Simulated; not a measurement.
# Ba4Mg7, PBE: a self-consistent calculation at fixed positions

Program: an electronic-structure code (development build), plane waves with its own PAW datasets. The cell is a crystal's, with a point defect. It was generated, and needn't be a real material.

## Input

Lengths are in Å, energies in eV and positions fractional. Keys for the starting density, mixing and convergence are left out.

```yaml
crystal:
  lattice:
    - [6.635963, 0.007467, -0.005753]
    - [-3.311515, 5.739208, -0.031034]
    - [-0.009142, -0.062225, 10.538447]
  atoms:
    - { symbol: Ba, position: [0.67131, 0.33845, 0.056227] }
    - { symbol: Ba, position: [0.333834, 0.676523, 0.559841] }
    - { symbol: Ba, position: [0.683905, 0.357158, 0.452632] }
    - { symbol: Ba, position: [0.340983, 0.667192, 0.939604] }
    - { symbol: Mg, position: [0.171789, 0.323219, 0.247997] }
    - { symbol: Mg, position: [0.680155, 0.8451, 0.245028] }
    - { symbol: Mg, position: [0.841234, 0.676531, 0.741249] }
    - { symbol: Mg, position: [0.149529, 0.827271, 0.251893] }
    - { symbol: Mg, position: [0.3226, 0.166175, 0.7555] }
    - { symbol: Mg, position: [0.997658, 0.98563, 0.000209] }
    - { symbol: Mg, position: [0.997249, 0.006077, 0.503503] }
kpoints:
  mp_grid: { grid: [3, 3, 2], shift: [0.5, 0.5, 0.5] }
magnetization:
  spin_polarized: false
scf:
  occupations: { method: fermi_dirac }
  lower_state_search: "off"
hamiltonian:
  pseudopotentials: { kind: paw }
  xc: pbe
basis:
  ecutwfc: 420
```

## Result

- Free energy: -37265.2103 eV per cell, -3387.7464 eV per atom (its zero depends on the PAW datasets)
- Energy extrapolated to zero smearing: -37265.0530 eV per cell
- Valence electrons: 110
- k-points at the start of the run: 9
- Spin: not polarised

Electrons near each atom are the smooth valence density's integral over a sphere (radii in Å: Ba 1.40, Mg 1.40). The spheres may overlap, only waves up to 11 Å⁻¹ are summed, and the values aren't ionic charges.

| Atom | Electrons |
|---|---|
| Ba 1 | 7.37 |
| Ba 2 | 7.37 |
| Ba 3 | 7.37 |
| Ba 4 | 7.37 |
| Mg 5 | 8.80 |
| Mg 6 | 8.81 |
| Mg 7 | 8.81 |
| Mg 8 | 8.82 |
| Mg 9 | 8.80 |
| Mg 10 | 8.82 |
| Mg 11 | 8.81 |

Long-wave Fourier components of the smooth valence density, as its integral over the cell times exp(-iG·r), in electrons:

| h k l | d, Å | Re | Im |
|---|---|---|---|
| 0 0 1 | 10.538 | -0.06 | -8.57 |
| 1 0 0 | 5.751 | 10.7 | -6.49 |
| 0 1 0 | 5.743 | 8.59 | 8.87 |
| 1 -1 0 | 5.740 | 19.0 | -8.56 |
| 0 0 2 | 5.269 | -5.66 | -1.88 |
| 0 1 -1 | 5.068 | 1.54 | 4.17 |
| 1 0 -1 | 5.064 | -2.61 | 4.42 |
| 1 -1 1 | 5.050 | 13.9 | 3.28 |
| 1 0 1 | 5.033 | 0.33 | -5.66 |
| 1 -1 -1 | 5.032 | -12.8 | -3.34 |
| 0 1 1 | 5.018 | 0.00 | -4.23 |
| 0 1 -2 | 3.905 | 1.85 | -6.14 |
| 1 0 -2 | 3.900 | 0.81 | 8.33 |
| 1 -1 2 | 3.890 | -5.15 | 5.85 |

This state isn't known to be the ground state.
